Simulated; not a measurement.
# Sb4Ta4Se4, a composed functional: a self-consistent calculation at fixed positions

Program: an electronic-structure code (development build), plane waves with its own PAW datasets. The cell is a known structure type with other elements put in, at an estimated volume. It was generated, and needn't be a real material.

## Input

Lengths are in Å, energies in eV and positions fractional. Keys for the starting density, mixing and convergence are left out.

```yaml
crystal:
  lattice:
    - [6.329341, 0.0, 0.0]
    - [0.0, 6.389319, 0.0]
    - [0.0, 0.0, 6.305139]
  atoms:
    - { symbol: Sb, position: [0.3833, 0.1364, 0.6168] }
    - { symbol: Sb, position: [0.6167, 0.8636, 0.1168] }
    - { symbol: Sb, position: [0.1167, 0.1364, 0.1168] }
    - { symbol: Sb, position: [0.8833, 0.8636, 0.6168] }
    - { symbol: Ta, position: [0.0086, 0.742, 0.0] }
    - { symbol: Ta, position: [0.9914, 0.258, 0.5] }
    - { symbol: Ta, position: [0.4914, 0.742, 0.5] }
    - { symbol: Ta, position: [0.5086, 0.258, 0.0] }
    - { symbol: Se, position: [0.6198, 0.3759, 0.382] }
    - { symbol: Se, position: [0.3802, 0.6241, 0.882] }
    - { symbol: Se, position: [0.8802, 0.3759, 0.882] }
    - { symbol: Se, position: [0.1198, 0.6241, 0.382] }
kpoints:
  mp_grid: { grid: [3, 3, 3], shift: [0.5, 0.5, 0.5] }
magnetization:
  spin_polarized: false
scf:
  occupations: { method: cold, width: 0.0263 }
  lower_state_search: "off"
hamiltonian:
  pseudopotentials: { kind: paw }
  xc: { exchange: r2scan, correlation: pbe }
basis:
  ecutwfc: 500
```

## Result

- Free energy: -87672.0234 eV per cell, -7306.0019 eV per atom (its zero depends on the PAW datasets)
- Energy extrapolated to zero smearing: -87672.0230 eV per cell
- Valence electrons: 176
- k-points at the start of the run: 8
- Spin: not polarised

Electrons near each atom are the smooth valence density's integral over a sphere (radii in Å: Sb 1.40, Ta 1.40, Se 1.40). The spheres may overlap, only waves up to 11 Å⁻¹ are summed, and the values aren't ionic charges.

| Atom | Electrons |
|---|---|
| Sb 1 | 13.42 |
| Sb 2 | 13.42 |
| Sb 3 | 13.42 |
| Sb 4 | 13.42 |
| Ta 5 | 11.27 |
| Ta 6 | 11.27 |
| Ta 7 | 11.27 |
| Ta 8 | 11.27 |
| Se 9 | 15.36 |
| Se 10 | 15.36 |
| Se 11 | 15.36 |
| Se 12 | 15.36 |

Long-wave Fourier components of the smooth valence density, as its integral over the cell times exp(-iG·r), in electrons:

| h k l | d, Å | Re | Im |
|---|---|---|---|
| 0 1 0 | 6.389 | -9.09 | 0.00 |
| 1 1 0 | 4.497 | 3.96 | 0.00 |
| 1 -1 0 | 4.497 | -3.96 | 0.00 |
| 1 1 1 | 3.661 | 1.26 | -3.59 |
| 1 1 -1 | 3.661 | -1.26 | -3.59 |
| 1 -1 1 | 3.661 | -1.26 | 3.59 |
| 1 -1 -1 | 3.661 | 1.26 | 3.59 |
| 0 2 0 | 3.195 | -32.6 | 0.00 |
| 2 0 0 | 3.165 | 34.4 | 0.00 |
| 0 0 2 | 3.153 | 35.3 | 8.05 |
| 1 2 0 | 2.852 | -51.7 | 0.00 |
| 1 -2 0 | 2.852 | 51.7 | 0.00 |
| 2 1 0 | 2.836 | -0.59 | 0.00 |
| 2 -1 0 | 2.836 | -0.59 | 0.00 |

This state isn't known to be the ground state.
